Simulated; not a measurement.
# SrSnHGa, PBEsol: a self-consistent calculation at fixed positions

Program: an electronic-structure code (development build), plane waves with its own PAW datasets. The cell is strained, with displaced atoms. It was generated, and needn't be a real material.

## Input

Lengths are in Å, energies in eV and positions fractional. Keys for the starting density, mixing and convergence are left out.

```yaml
crystal:
  lattice:
    - [4.554052, 0.034459, 0.067038]
    - [-2.247184, 3.855386, 0.016562]
    - [0.07763, 0.066965, 5.24793]
  atoms:
    - { symbol: Sr, position: [0.961076, 0.000385, 0.997052] }
    - { symbol: Sn, position: [0.339378, 0.675789, 0.429952] }
    - { symbol: H, position: [0.643017, 0.308444, 0.902706] }
    - { symbol: Ga, position: [0.689422, 0.337509, 0.630725] }
kpoints:
  mp_grid: { grid: [5, 5, 4], shift: [0.5, 0.5, 0.0] }
magnetization:
  spin_polarized: false
scf:
  occupations: { method: fermi_dirac }
  lower_state_search: "off"
hamiltonian:
  pseudopotentials: { kind: paw }
  xc: pbesol
basis:
  ecutwfc: 420
```

## Result

- Free energy: -13202.1524 eV per cell, -3300.5381 eV per atom (its zero depends on the PAW datasets)
- Energy extrapolated to zero smearing: -13202.1515 eV per cell
- Valence electrons: 38
- k-points at the start of the run: 51
- Spin: not polarised

Electrons near each atom are the smooth valence density's integral over a sphere (radii in Å: Sr 1.40, Sn 1.40, H 0.66, Ga 1.40). The spheres may overlap, only waves up to 11 Å⁻¹ are summed, and the values aren't ionic charges.

| Atom | Electrons |
|---|---|
| Sr 1 | 8.01 |
| Sn 2 | 12.27 |
| H 3 | 0.75 |
| Ga 4 | 12.31 |

Long-wave Fourier components of the smooth valence density, as its integral over the cell times exp(-iG·r), in electrons:

| h k l | d, Å | Re | Im |
|---|---|---|---|
| 0 0 1 | 5.245 | -10.1 | 4.05 |
| 1 0 0 | 3.950 | -3.89 | 3.21 |
| 1 -1 0 | 3.899 | -5.94 | 1.05 |
| 0 1 0 | 3.871 | -4.20 | -0.66 |
| 1 0 1 | 3.215 | 1.09 | 1.58 |
| 0 1 1 | 3.153 | 20.9 | -3.96 |
| 1 -1 1 | 3.148 | 21.0 | -3.09 |
| 1 -1 -1 | 3.111 | 3.17 | 1.55 |
| 1 0 -1 | 3.099 | 20.3 | 2.89 |
| 0 1 -1 | 3.078 | 1.85 | 0.05 |
| 0 0 2 | 2.623 | 7.99 | -2.14 |
| 2 -1 0 | 2.276 | 16.7 | -0.56 |
| 1 1 0 | 2.260 | 16.9 | -0.96 |
| 1 -2 0 | 2.231 | 16.8 | 0.41 |

This state isn't known to be the ground state.
